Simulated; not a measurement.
# SbF6Na, revPBE0: a self-consistent calculation at fixed positions

Program: an electronic-structure code (development build), plane waves with its own PAW datasets. The cell is strained, with displaced atoms. It was generated, and needn't be a real material.

## Input

Lengths are in Å, energies in eV and positions fractional. Keys for the starting density, mixing and convergence are left out.

```yaml
crystal:
  lattice:
    - [0.026507, 3.973497, 4.006314]
    - [4.049512, 0.02525, 4.00757]
    - [4.066374, 3.991616, 0.008388]
  atoms:
    - { symbol: Sb, position: [0.016946, 0.961646, 0.982423] }
    - { symbol: F, position: [0.786802, 0.202017, 0.239931] }
    - { symbol: F, position: [0.222665, 0.809851, 0.169001] }
    - { symbol: F, position: [0.242552, 0.752916, 0.789637] }
    - { symbol: F, position: [0.821022, 0.218319, 0.764728] }
    - { symbol: F, position: [0.239997, 0.18962, 0.789834] }
    - { symbol: F, position: [0.777037, 0.806788, 0.223025] }
    - { symbol: Na, position: [0.535604, 0.494817, 0.500506] }
kpoints:
  mp_grid: { grid: [2, 2, 2], shift: [0, 0, 0] }
magnetization:
  spin_polarized: false
scf:
  occupations: { method: cold, width: 0.0452 }
hamiltonian:
  pseudopotentials: { kind: paw }
  xc: revpbe0
basis:
  ecutwfc: 420
```

## Result

The hybrid ran on the mesh above. Its free energy and density were then corrected to a 4×4×4 mesh, by adding the change that a revPBE run showed between the two meshes.

- Free energy: -12833.4220 eV per cell, -1604.1778 eV per atom (its zero depends on the PAW datasets)
- Valence electrons: 66
- k-points at the start of the run: 8
- Spin: not polarised

Electrons near each atom are the smooth valence density's integral over a sphere (radii in Å: Sb 1.40, F 0.96, Na 1.40). The spheres may overlap, only waves up to 11 Å⁻¹ are summed, and the values aren't ionic charges.

| Atom | Electrons |
|---|---|
| Sb 1 | 18.12 |
| F 2 | 6.80 |
| F 3 | 7.11 |
| F 4 | 7.03 |
| F 5 | 6.99 |
| F 6 | 6.89 |
| F 7 | 7.05 |
| Na 8 | 8.38 |

Long-wave Fourier components of the smooth valence density, as its integral over the cell times exp(-iG·r), in electrons:

| h k l | d, Å | Re | Im |
|---|---|---|---|
| 1 1 1 | 4.648 | 13.2 | 3.43 |
| 0 0 1 | 4.635 | 11.8 | 1.67 |
| 0 1 0 | 4.609 | 13.5 | 2.19 |
| 1 0 0 | 4.607 | 10.8 | -0.25 |
| 0 1 1 | 4.045 | 29.9 | 4.33 |
| 1 1 0 | 4.003 | 31.0 | -1.73 |
| 1 0 1 | 3.970 | 31.9 | -5.79 |
| 1 1 2 | 2.849 | 6.25 | 0.06 |
| 1 2 1 | 2.848 | 5.82 | 1.37 |
| 1 0 -1 | 2.842 | 4.11 | -6.75 |
| 2 1 1 | 2.821 | 6.43 | -0.29 |
| 1 -1 0 | 2.818 | 5.63 | -2.37 |
| 0 1 -1 | 2.816 | 7.67 | 5.94 |
| 1 2 2 | 2.442 | 2.79 | 5.08 |

This state isn't known to be the ground state.
